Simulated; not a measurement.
# EuMg3, HSE06: a self-consistent calculation at fixed positions

Program: an electronic-structure code (development build), plane waves with its own PAW datasets. The cell is a known structure type with other elements put in, at an estimated volume. It was generated, and needn't be a real material.

## Input

Lengths are in Å, energies in eV and positions fractional. Keys for the starting density, mixing and convergence are left out.

```yaml
crystal:
  lattice:
    - [0.0, 3.783242, 3.783242]
    - [3.783242, 0.0, 3.783242]
    - [3.783242, 3.783242, 0.0]
  atoms:
    - { symbol: Eu, position: [0.0, 0.0, 0.0], spin: 7.0 }
    - { symbol: Mg, position: [0.25, 0.25, 0.25] }
    - { symbol: Mg, position: [0.75, 0.75, 0.75] }
    - { symbol: Mg, position: [0.5, 0.5, 0.5] }
kpoints:
  mp_grid: { grid: [3, 3, 3], shift: [0, 0, 0] }
magnetization:
  spin_polarized: true
scf:
  occupations: { method: fermi_dirac }
hamiltonian:
  pseudopotentials: { kind: paw }
  xc: hse06
basis:
  ecutwfc: 420
```

## Result

The hybrid ran on the mesh above. Its free energy and density were then corrected to a 4×4×4 mesh, by adding the change that a PBE run showed between the two meshes.

- Free energy: -14541.1381 eV per cell, -3635.2845 eV per atom (its zero depends on the PAW datasets)
- Valence electrons: 47
- k-points at the start of the run: 4
- Spin: collinear
- Total spin moment of the cell: about 8.0 μB

Electrons near each atom are the smooth valence density's integral over a sphere (radii in Å: Eu 1.40, Mg 1.40). The spheres may overlap, only waves up to 11 Å⁻¹ are summed, and the values aren't ionic charges. The spin moments are the program's own, from other spheres that don't overlap.

| Atom | Electrons | Spin moment, μB |
|---|---|---|
| Eu 1 | 14.90 | 7.11 |
| Mg 2 | 8.87 | 0.16 |
| Mg 3 | 8.87 | 0.16 |
| Mg 4 | 8.80 | 0.07 |

Long-wave Fourier components of the smooth valence density, as its integral over the cell times exp(-iG·r), in electrons:

| h k l | d, Å | Re | Im |
|---|---|---|---|
| 1 1 1 | 4.369 | 4.37 | 0.00 |
| 0 0 1 | 4.369 | 4.37 | 0.00 |
| 0 1 0 | 4.369 | 4.37 | 0.00 |
| 1 0 0 | 4.369 | 4.37 | 0.00 |
| 0 1 1 | 3.783 | 3.79 | 0.00 |
| 1 0 1 | 3.783 | 3.79 | 0.00 |
| 1 1 0 | 3.783 | 3.79 | 0.00 |
| 0 1 -1 | 2.675 | 28.8 | 0.00 |
| 1 0 -1 | 2.675 | 28.8 | 0.00 |
| 1 1 2 | 2.675 | 28.8 | 0.00 |
| 1 2 1 | 2.675 | 28.8 | 0.00 |
| 1 -1 0 | 2.675 | 28.8 | 0.00 |
| 2 1 1 | 2.675 | 28.8 | 0.00 |
| 0 1 2 | 2.281 | 1.23 | 0.00 |

This state isn't known to be the ground state.
